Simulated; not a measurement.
# Mo4B4, PBE with spin-orbit coupling: a self-consistent calculation at fixed positions

Program: an electronic-structure code (development build), plane waves with its own PAW datasets. The cell is strained, with displaced atoms. It was generated, and needn't be a real material.

## Input

Lengths are in Å, energies in eV and positions fractional. Keys for the starting density, mixing and convergence are left out.

```yaml
crystal:
  lattice:
    - [0.012089, 3.045471, 0.012043]
    - [3.08396, 0.012089, -0.005711]
    - [1.563631, 1.495871, -8.445672]
  atoms:
    - { symbol: Mo, position: [0.183999, 0.192694, 0.613224], spin: 2, spin_axis: [0.17935, 0.17157, -0.96871] }
    - { symbol: Mo, position: [0.944718, 0.451985, 0.104492], spin: 2, spin_axis: [0.17935, 0.17157, -0.96871] }
    - { symbol: Mo, position: [0.564982, 0.042613, 0.89384], spin: 2, spin_axis: [0.17935, 0.17157, -0.96871] }
    - { symbol: Mo, position: [0.823739, 0.830361, 0.391437], spin: 2, spin_axis: [0.17935, 0.17157, -0.96871] }
    - { symbol: B, position: [0.348743, 0.36525, 0.29567] }
    - { symbol: B, position: [0.085623, 0.608979, 0.802426] }
    - { symbol: B, position: [0.412031, 0.898629, 0.202902] }
    - { symbol: B, position: [0.625881, 0.661382, 0.701713] }
kpoints:
  mp_grid: { grid: [6, 6, 2], shift: [0.0, 0.0, 0.0] }
magnetization:
  noncollinear: true
  spin_orbit: true
scf:
  occupations: { method: fermi_dirac, width: 0.011 }
hamiltonian:
  pseudopotentials: { kind: paw_fr }
  xc: pbe
basis:
  ecutwfc: 420
```

## Result

- Free energy: -20455.8010 eV per cell, -2556.9751 eV per atom (its zero depends on the PAW datasets)
- Energy extrapolated to zero smearing: -20455.8003 eV per cell
- Valence electrons: 68
- k-points at the start of the run: 72
- Spin: spinor wavefunctions, with every site's spin moment under 0.01 μB

Electrons near each atom are the smooth valence density's integral over a sphere (radii in Å: Mo 1.40, B 1.15). The spheres may overlap, only waves up to 11 Å⁻¹ are summed, and the values aren't ionic charges.

| Atom | Electrons |
|---|---|
| Mo 1 | 13.19 |
| Mo 2 | 13.19 |
| Mo 3 | 13.22 |
| Mo 4 | 13.16 |
| B 5 | 3.59 |
| B 6 | 3.61 |
| B 7 | 3.60 |
| B 8 | 3.59 |

Long-wave Fourier components of the smooth valence density, as the integral over the cell of the density times exp(-iG·r), in electrons:

| h k l | d, Å | Re | Im |
|---|---|---|---|
| 0 0 1 | 8.449 | 0.66 | 0.35 |
| 0 0 2 | 4.224 | 1.84 | 0.01 |
| 0 1 1 | 3.036 | 2.18 | 3.96 |
| 0 1 0 | 3.032 | 4.99 | -2.96 |
| 1 0 0 | 3.001 | 4.97 | 3.96 |
| 1 0 1 | 2.993 | 2.32 | -2.76 |
| 0 0 3 | 2.816 | 1.29 | -0.26 |
| 0 1 2 | 2.709 | -9.45 | 10.6 |
| 0 1 -1 | 2.701 | -10.0 | -8.38 |
| 1 0 -1 | 2.688 | -9.74 | 9.76 |
| 1 0 2 | 2.670 | -8.95 | -7.98 |
| 0 1 3 | 2.282 | 10.5 | 9.45 |
| 0 1 -2 | 2.274 | 10.6 | -11.3 |
| 1 0 -2 | 2.271 | 11.0 | 10.6 |

This state isn't known to be the ground state.
